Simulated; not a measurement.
# TlHgN3O6, r2SCAN: a self-consistent calculation at fixed positions

Program: an electronic-structure code (development build), plane waves with its own PAW datasets. The cell matches entry 1010351 of the Crystallography Open Database, at 0.995 times its volume per atom.

## Input

Lengths are in Å, energies in eV and positions fractional. Keys for the starting density, mixing and convergence are left out.

```yaml
crystal:
  lattice:
    - [5.376406, 0.0, 0.0]
    - [0.0, 5.376406, 0.0]
    - [0.0, 0.0, 5.376406]
  atoms:
    - { symbol: Tl, position: [0.0, 0.0, 0.0] }
    - { symbol: Hg, position: [0.5, 0.5, 0.5] }
    - { symbol: "N", position: [0.0, 0.5, 0.5] }
    - { symbol: "N", position: [0.5, 0.0, 0.5] }
    - { symbol: "N", position: [0.5, 0.5, 0.0] }
    - { symbol: O, position: [0.0, 0.24, 0.5] }
    - { symbol: O, position: [0.0, 0.76, 0.5] }
    - { symbol: O, position: [0.5, 0.0, 0.24] }
    - { symbol: O, position: [0.5, 0.0, 0.76] }
    - { symbol: O, position: [0.24, 0.5, 0.0] }
    - { symbol: O, position: [0.76, 0.5, 0.0] }
kpoints:
  mp_grid: { grid: [4, 4, 4], shift: [0.0, 0.0, 0.0] }
magnetization:
  spin_polarized: false
scf:
  occupations: { method: fermi_dirac }
  lower_state_search: "off"
hamiltonian:
  pseudopotentials: { kind: paw }
  xc: r2scan
total_charge: 2
basis:
  ecutwfc: 500
```

## Result

- Free energy: -29837.0472 eV per cell, -2712.4588 eV per atom (its zero depends on the PAW datasets)
- Energy extrapolated to zero smearing: -29836.8710 eV per cell
- Valence electrons: 82
- k-points at the start of the run: 11
- Spin: not polarised

Electrons near each atom are the smooth valence density's integral over a sphere (radii in Å: Tl 1.40, Hg 1.40, N 1.02, O 0.95). The spheres may overlap, only waves up to 11 Å⁻¹ are summed, and the values aren't ionic charges.

| Atom | Electrons |
|---|---|
| Tl 1 | 10.98 |
| Hg 2 | 18.32 |
| N 3 | 4.95 |
| N 4 | 4.95 |
| N 5 | 4.95 |
| O 6 | 5.47 |
| O 7 | 5.47 |
| O 8 | 5.47 |
| O 9 | 5.47 |
| O 10 | 5.47 |
| O 11 | 5.47 |

Long-wave Fourier components of the smooth valence density, as its integral over the cell times exp(-iG·r), in electrons:

| h k l | d, Å | Re | Im |
|---|---|---|---|
| 0 0 1 | 5.376 | -10.1 | 0.00 |
| 0 1 0 | 5.376 | -10.1 | 0.00 |
| 1 0 0 | 5.376 | -10.1 | 0.00 |
| 0 1 1 | 3.802 | 9.98 | 0.00 |
| 0 1 -1 | 3.802 | 9.98 | 0.00 |
| 1 0 1 | 3.802 | 9.98 | 0.00 |
| 1 0 -1 | 3.802 | 9.98 | 0.00 |
| 1 1 0 | 3.802 | 9.98 | 0.00 |
| 1 -1 0 | 3.802 | 9.98 | 0.00 |
| 1 1 1 | 3.104 | 2.00 | 0.00 |
| 1 1 -1 | 3.104 | 2.00 | 0.00 |
| 1 -1 1 | 3.104 | 2.00 | 0.00 |
| 1 -1 -1 | 3.104 | 2.00 | 0.00 |
| 0 0 2 | 2.688 | 33.2 | 0.00 |

This state isn't known to be the ground state.
